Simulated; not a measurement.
# Sr2CrO4, r2SCAN: a self-consistent calculation at fixed positions

Program: an electronic-structure code (development build), plane waves with its own PAW datasets. The cell is a known structure type with other elements put in, at an estimated volume. It was generated, and needn't be a real material.

## Input

Lengths are in Å, energies in eV and positions fractional. Keys for the starting density, mixing and convergence are left out.

```yaml
crystal:
  lattice:
    - [0.0, 3.82695554, 0.0]
    - [3.82695554, 0.0, 0.0]
    - [1.91347777, 1.91347777, -6.31392208]
  atoms:
    - { symbol: Sr, position: [0.356, 0.356, 0.288] }
    - { symbol: Sr, position: [0.644, 0.644, 0.712] }
    - { symbol: Cr, position: [0.0, 0.0, 0.0] }
    - { symbol: O, position: [0.5, 0.0, 0.0] }
    - { symbol: O, position: [0.0, 0.5, 0.0] }
    - { symbol: O, position: [0.157, 0.157, 0.686] }
    - { symbol: O, position: [0.843, 0.843, 0.314] }
kpoints:
  mp_grid: { grid: [5, 5, 3], shift: [0.5, 0.5, 0.0] }
magnetization:
  spin_polarized: true
scf:
  occupations: { method: fermi_dirac }
hamiltonian:
  pseudopotentials: { kind: paw }
  xc: r2scan
basis:
  ecutwfc: 500
```

## Result

- Free energy: -12776.5217 eV per cell, -1825.2174 eV per atom (its zero depends on the PAW datasets)
- Energy extrapolated to zero smearing: -12776.4733 eV per cell
- Valence electrons: 58
- k-points at the start of the run: 24
- Spin: collinear
- Total spin moment of the cell: about 2.0 μB

Electrons near each atom are the smooth valence density's integral over a sphere (radii in Å: Sr 1.40, Cr 1.40, O 0.95). The spheres may overlap, only waves up to 11 Å⁻¹ are summed, and the values aren't ionic charges. The spin moments are the program's own, from other spheres that don't overlap.

| Atom | Electrons | Spin moment, μB |
|---|---|---|
| Sr 1 | 8.10 | 0.00 |
| Sr 2 | 8.10 | 0.00 |
| Cr 3 | 14.46 | 1.71 |
| O 4 | 5.77 | -0.04 |
| O 5 | 5.77 | -0.04 |
| O 6 | 5.67 | 0.01 |
| O 7 | 5.67 | 0.01 |

Long-wave Fourier components of the smooth valence density, as its integral over the cell times exp(-iG·r), in electrons:

| h k l | d, Å | Re | Im |
|---|---|---|---|
| 0 0 1 | 6.314 | 15.5 | 0.00 |
| 0 1 0 | 3.663 | 8.79 | 0.00 |
| 0 1 1 | 3.663 | 8.79 | 0.00 |
| 1 0 0 | 3.663 | 8.79 | 0.00 |
| 1 0 1 | 3.663 | 8.79 | 0.00 |
| 0 0 2 | 3.157 | 3.39 | 0.00 |
| 0 1 2 | 2.832 | 8.05 | 0.00 |
| 0 1 -1 | 2.832 | 8.05 | 0.00 |
| 1 0 2 | 2.832 | 8.05 | 0.00 |
| 1 0 -1 | 2.832 | 8.05 | 0.00 |
| 1 1 1 | 2.706 | 16.8 | 0.00 |
| 1 -1 0 | 2.706 | 16.8 | 0.00 |
| 1 1 0 | 2.487 | -4.66 | 0.00 |
| 1 1 2 | 2.487 | -4.66 | 0.00 |

This state isn't known to be the ground state.
